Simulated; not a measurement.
# Mn2CaN3, PBE +U: a self-consistent calculation at fixed positions

Program: an electronic-structure code (development build), plane waves with its own PAW datasets. The cell is a known structure type with other elements put in, at an estimated volume. It was generated, and needn't be a real material.

## Input

Lengths are in Å, energies in eV and positions fractional. Keys for the starting density, mixing and convergence are left out.

```yaml
crystal:
  lattice:
    - [2.80367, 4.856098, 0.0]
    - [-2.80367, 4.856098, 0.0]
    - [0.0, 0.0, 3.770544]
  atoms:
    - { symbol: Mn, position: [0.3333, 0.3334, 0.5], spin: 4.5 }
    - { symbol: Mn, position: [0.6666, 0.6667, 0.5], spin: 4.5 }
    - { symbol: Ca, position: [0.0, 0.0, 0.0], spin: 0.0 }
    - { symbol: "N", position: [0.5, 0.5, 0.0], spin: 0.0 }
    - { symbol: "N", position: [0.5, 0.0, 0.0], spin: 0.0 }
    - { symbol: "N", position: [0.0, 0.5, 0.0], spin: 0.0 }
kpoints:
  mp_grid: { grid: [4, 4, 5], shift: [0.0, 0.0, 0.5] }
magnetization:
  spin_polarized: true
scf:
  occupations: { method: fermi_dirac }
hamiltonian:
  pseudopotentials: { kind: paw }
  xc: pbe
  hubbard:
    projectors: all-electron-ortho-atomic
    sites:
      - { species: Mn, l: d, u_eff: 5.98 }
      - { species: "N", l: p, u_eff: 0.0 }
    v: [{ species: [Mn, "N"], l: [d, p], v: 0.8, r_cut: 2.982 }]
basis:
  ecutwfc: 420
```

## Result

- Free energy: -10759.1260 eV per cell, -1793.1877 eV per atom (its zero depends on the PAW datasets)
- Energy extrapolated to zero smearing: -10759.0769 eV per cell
- Valence electrons: 55
- k-points at the start of the run: 21
- Spin: collinear
- Total spin moment of the cell: about 8.5 μB

Electrons near each atom are the smooth valence density's integral over a sphere (radii in Å: Mn 1.40, Ca 1.40, N 1.02). The spheres may overlap, only waves up to 11 Å⁻¹ are summed, and the values aren't ionic charges. The spin moments are the program's own, from other spheres that don't overlap.

| Atom | Electrons | Spin moment, μB |
|---|---|---|
| Mn 1 | 13.68 | 4.44 |
| Mn 2 | 13.68 | 4.44 |
| Ca 3 | 8.33 | 0.03 |
| N 4 | 4.43 | -0.45 |
| N 5 | 4.43 | -0.45 |
| N 6 | 4.43 | -0.45 |

Long-wave Fourier components of the smooth valence density, as its integral over the cell times exp(-iG·r), in electrons:

| h k l | d, Å | Re | Im |
|---|---|---|---|
| 0 1 0 | 4.856 | -9.56 | 0.00 |
| 1 0 0 | 4.856 | -9.56 | 0.00 |
| 1 1 0 | 4.856 | -9.55 | 0.00 |
| 0 0 1 | 3.771 | -4.21 | 0.00 |
| 0 1 1 | 2.978 | 12.6 | 0.00 |
| 0 1 -1 | 2.978 | 12.6 | 0.00 |
| 1 0 1 | 2.978 | 12.6 | 0.00 |
| 1 0 -1 | 2.978 | 12.6 | 0.00 |
| 1 1 1 | 2.978 | 12.6 | 0.00 |
| 1 1 -1 | 2.978 | 12.6 | 0.00 |
| 1 -1 0 | 2.804 | 21.6 | 0.01 |
| 1 2 0 | 2.804 | 21.6 | -0.01 |
| 2 1 0 | 2.804 | 21.6 | 0.01 |
| 0 2 0 | 2.428 | 3.59 | 0.01 |

This state isn't known to be the ground state.
